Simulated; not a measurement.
# GdPb3, r2SCAN: a self-consistent calculation at fixed positions

Program: an electronic-structure code (development build), plane waves with its own PAW datasets. The cell is a slab in vacuum. It was generated, and needn't be a real material.

## Input

Lengths are in Å, energies in eV and positions fractional. Keys for the starting density, mixing and convergence are left out.

```yaml
crystal:
  lattice:
    - [4.901912, 0.0, 0.0]
    - [0.006766, 4.932924, 0.0]
    - [0.0, 0.0, 19.58990424]
  atoms:
    - { symbol: Gd, position: [0.977143, 0.983649, 0.43389697], spin: 7.0 }
    - { symbol: Pb, position: [0.465564, 0.977686, 0.56610304], spin: 0.0 }
    - { symbol: Pb, position: [0.514809, 0.497645, 0.4420824], spin: 0.0 }
    - { symbol: Pb, position: [0.986558, 0.508769, 0.56078656], spin: 0.0 }
kpoints:
  mp_grid: { grid: [4, 4, 1], shift: [0.0, 0.5, 0.0] }
magnetization:
  spin_polarized: true
scf:
  occupations: { method: fermi_dirac }
  lower_state_search: "off"
hamiltonian:
  pseudopotentials: { kind: paw }
  xc: r2scan
efield:
  axis: 3
  dipole_correction: true
basis:
  ecutwfc: 500
```

## Result

- Free energy: -45108.3611 eV per cell, -11277.0903 eV per atom (its zero depends on the PAW datasets)
- Energy extrapolated to zero smearing: -45108.3118 eV per cell
- Valence electrons: 60
- k-points at the start of the run: 8
- Spin: collinear
- Total spin moment of the cell: about 7.9 μB

Electrons near each atom are the smooth valence density's integral over a sphere (radii in Å: Gd 1.40, Pb 1.40). The spheres may overlap, only waves up to 11 Å⁻¹ are summed, and the values aren't ionic charges. The spin moments are the program's own, from other spheres that don't overlap.

| Atom | Electrons | Spin moment, μB |
|---|---|---|
| Gd 1 | 15.57 | 7.33 |
| Pb 2 | 11.94 | 0.06 |
| Pb 3 | 12.04 | -0.02 |
| Pb 4 | 11.97 | 0.02 |

Long-wave Fourier components of the smooth valence density, as the integral over the cell of the density times exp(-iG·r), in electrons:

| h k l | d, Å | Re | Im |
|---|---|---|---|
| 0 0 1 | 19.590 | -54.4 | -1.32 |
| 0 0 2 | 9.795 | 39.4 | 2.41 |
| 0 0 3 | 6.530 | -19.4 | -3.12 |
| 0 1 0 | 4.933 | 2.94 | 3.38 |
| 1 0 0 | 4.902 | 3.21 | 1.63 |
| 0 0 4 | 4.897 | -0.39 | 3.39 |
| 0 1 1 | 4.784 | -2.68 | -4.41 |
| 0 1 -1 | 4.784 | -2.09 | -1.71 |
| 1 0 1 | 4.755 | -1.18 | -3.31 |
| 1 0 -1 | 4.755 | -4.64 | 0.32 |
| 0 1 2 | 4.406 | 1.40 | 4.64 |
| 0 1 -2 | 4.406 | 0.36 | -0.26 |
| 1 0 2 | 4.384 | -1.02 | 4.23 |
| 1 0 -2 | 4.384 | 5.07 | -1.93 |

This state isn't known to be the ground state.
